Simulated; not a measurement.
# TlCs2F6Bi, a composed functional: a self-consistent calculation at fixed positions

Program: an electronic-structure code (development build), plane waves with its own PAW datasets. The cell is strained, with displaced atoms. It was generated, and needn't be a real material.

## Input

Lengths are in Å, energies in eV and positions fractional. Keys for the starting density, mixing and convergence are left out.

```yaml
crystal:
  lattice:
    - [-0.000824, 4.846786, 4.84616]
    - [4.845883, -0.000441, 4.845777]
    - [4.845386, 4.845907, 5.6e-05]
  atoms:
    - { symbol: Tl, position: [0.531242, 0.512809, 0.484035] }
    - { symbol: Cs, position: [0.212553, 0.29948, 0.219871] }
    - { symbol: Cs, position: [0.775989, 0.770599, 0.76421] }
    - { symbol: F, position: [0.721604, 0.270348, 0.279977] }
    - { symbol: F, position: [0.259844, 0.774083, 0.234751] }
    - { symbol: F, position: [0.289052, 0.742199, 0.765986] }
    - { symbol: F, position: [0.779531, 0.166559, 0.801168] }
    - { symbol: F, position: [0.215899, 0.256782, 0.774934] }
    - { symbol: F, position: [0.750556, 0.781408, 0.202051] }
    - { symbol: Bi, position: [0.998282, 0.99448, 0.003858] }
kpoints:
  mp_grid: { grid: [3, 3, 3], shift: [0.0, 0.0, 0.0] }
magnetization:
  spin_polarized: false
scf:
  occupations: { method: gaussian, width: 0.1814 }
  lower_state_search: "off"
hamiltonian:
  pseudopotentials: { kind: paw }
  xc: { exchange: r2scan, correlation: pbe }
basis:
  ecutwfc: 500
```

## Result

- Free energy: -40102.6586 eV per cell, -4010.2659 eV per atom (its zero depends on the PAW datasets)
- Energy extrapolated to zero smearing: -40102.6586 eV per cell
- Valence electrons: 88
- k-points at the start of the run: 14
- Spin: not polarised

Electrons near each atom are the smooth valence density's integral over a sphere (radii in Å: Tl 1.40, Cs 1.40, F 0.96, Bi 1.40). The spheres may overlap, only waves up to 11 Å⁻¹ are summed, and the values aren't ionic charges.

| Atom | Electrons |
|---|---|
| Tl 1 | 11.27 |
| Cs 2 | 6.68 |
| Cs 3 | 6.69 |
| F 4 | 6.73 |
| F 5 | 6.71 |
| F 6 | 6.70 |
| F 7 | 6.77 |
| F 8 | 6.70 |
| F 9 | 6.75 |
| Bi 10 | 12.56 |

Long-wave Fourier components of the smooth valence density, as its integral over the cell times exp(-iG·r), in electrons:

| h k l | d, Å | Re | Im |
|---|---|---|---|
| 1 0 0 | 5.597 | 3.32 | 2.32 |
| 0 1 0 | 5.596 | 4.35 | 2.27 |
| 1 1 1 | 5.595 | -2.10 | 2.17 |
| 0 0 1 | 5.595 | 8.21 | -1.23 |
| 1 0 1 | 4.847 | 23.6 | 0.84 |
| 0 1 1 | 4.846 | 22.9 | 4.85 |
| 1 1 0 | 4.846 | 22.2 | -0.13 |
| 1 -1 0 | 3.427 | 13.5 | 6.60 |
| 2 1 1 | 3.427 | 10.6 | -6.06 |
| 1 0 -1 | 3.427 | 13.1 | -3.81 |
| 0 1 -1 | 3.427 | 14.8 | -2.32 |
| 1 2 1 | 3.426 | 11.0 | 1.04 |
| 1 1 2 | 3.426 | 12.4 | 6.18 |
| 2 0 1 | 2.923 | -9.15 | 3.72 |

This state isn't known to be the ground state.
